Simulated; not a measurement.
# Hg2SnCu2S4F2, r2SCAN: a self-consistent calculation at fixed positions

Program: an electronic-structure code (development build), plane waves with its own PAW datasets. The cell is a stack of two films. It was generated, and needn't be a real material.

## Input

Lengths are in Å, energies in eV and positions fractional. Keys for the starting density, mixing and convergence are left out.

```yaml
crystal:
  lattice:
    - [6.297417, 0.02216, 0.030631]
    - [2.158743, 5.152604, -0.003491]
    - [0.036332, -0.020373, 7.357044]
  atoms:
    - { symbol: Hg, position: [0.598279, 0.007795, 0.323405], spin: 0.0 }
    - { symbol: Sn, position: [0.792725, 0.497623, 0.715406], spin: 0.0 }
    - { symbol: Cu, position: [0.009625, 0.351873, 0.173244], spin: 1.0 }
    - { symbol: Cu, position: [0.200288, 0.772969, 0.498246], spin: 1.0 }
    - { symbol: S, position: [0.677419, 0.770873, 0.019684], spin: 0.0 }
    - { symbol: S, position: [0.267808, 0.465516, 0.227481], spin: 0.0 }
    - { symbol: S, position: [0.926348, 0.146784, 0.382037], spin: 0.0 }
    - { symbol: S, position: [0.511086, 0.880241, 0.601607], spin: 0.0 }
    - { symbol: Hg, position: [0.430055, 0.701178, 0.887718], spin: 0.0 }
    - { symbol: F, position: [0.188948, 0.438101, 0.879347], spin: 0.0 }
    - { symbol: F, position: [0.728602, 0.898016, 0.87751], spin: 0.0 }
kpoints:
  mp_grid: { grid: [3, 4, 3], shift: [0.0, 0.0, 0.5] }
magnetization:
  spin_polarized: true
scf:
  occupations: { method: fermi_dirac }
hamiltonian:
  pseudopotentials: { kind: paw }
  xc: r2scan
basis:
  ecutwfc: 500
```

## Result

- Free energy: -52189.4158 eV per cell, -4744.4923 eV per atom (its zero depends on the PAW datasets)
- Energy extrapolated to zero smearing: -52189.3877 eV per cell
- Valence electrons: 130
- k-points at the start of the run: 19
- Spin: collinear, with every site's spin moment under 0.01 μB

Electrons near each atom are the smooth valence density's integral over a sphere (radii in Å: Hg 1.40, Sn 1.40, Cu 1.40, S 1.32, F 0.96). The spheres may overlap, only waves up to 11 Å⁻¹ are summed, and the values aren't ionic charges.

| Atom | Electrons |
|---|---|
| Hg 1 | 18.72 |
| Sn 2 | 12.34 |
| Cu 3 | 18.90 |
| Cu 4 | 18.32 |
| S 5 | 7.99 |
| S 6 | 5.45 |
| S 7 | 5.44 |
| S 8 | 5.65 |
| Hg 9 | 19.10 |
| F 10 | 6.63 |
| F 11 | 7.10 |

Long-wave Fourier components of the smooth valence density, as its integral over the cell times exp(-iG·r), in electrons:

| h k l | d, Å | Re | Im |
|---|---|---|---|
| 0 0 1 | 7.357 | 0.78 | -5.68 |
| 1 0 0 | 5.799 | -5.34 | -1.80 |
| 0 1 0 | 5.145 | -6.19 | 22.1 |
| 1 1 0 | 4.915 | -11.7 | -15.2 |
| 1 0 1 | 4.579 | -4.53 | -7.73 |
| 1 0 -1 | 4.530 | -2.15 | 18.5 |
| 0 1 -1 | 4.227 | 6.31 | 8.81 |
| 0 1 1 | 4.205 | -46.4 | -20.9 |
| 1 1 1 | 4.095 | -4.87 | 4.62 |
| 1 1 -1 | 4.079 | -29.3 | -24.9 |
| 0 0 2 | 3.678 | -6.62 | 19.2 |
| 1 -1 0 | 3.268 | -32.5 | 38.2 |
| 1 0 2 | 3.122 | -1.86 | -47.0 |
| 2 1 0 | 3.094 | 4.46 | -34.6 |

This state isn't known to be the ground state.
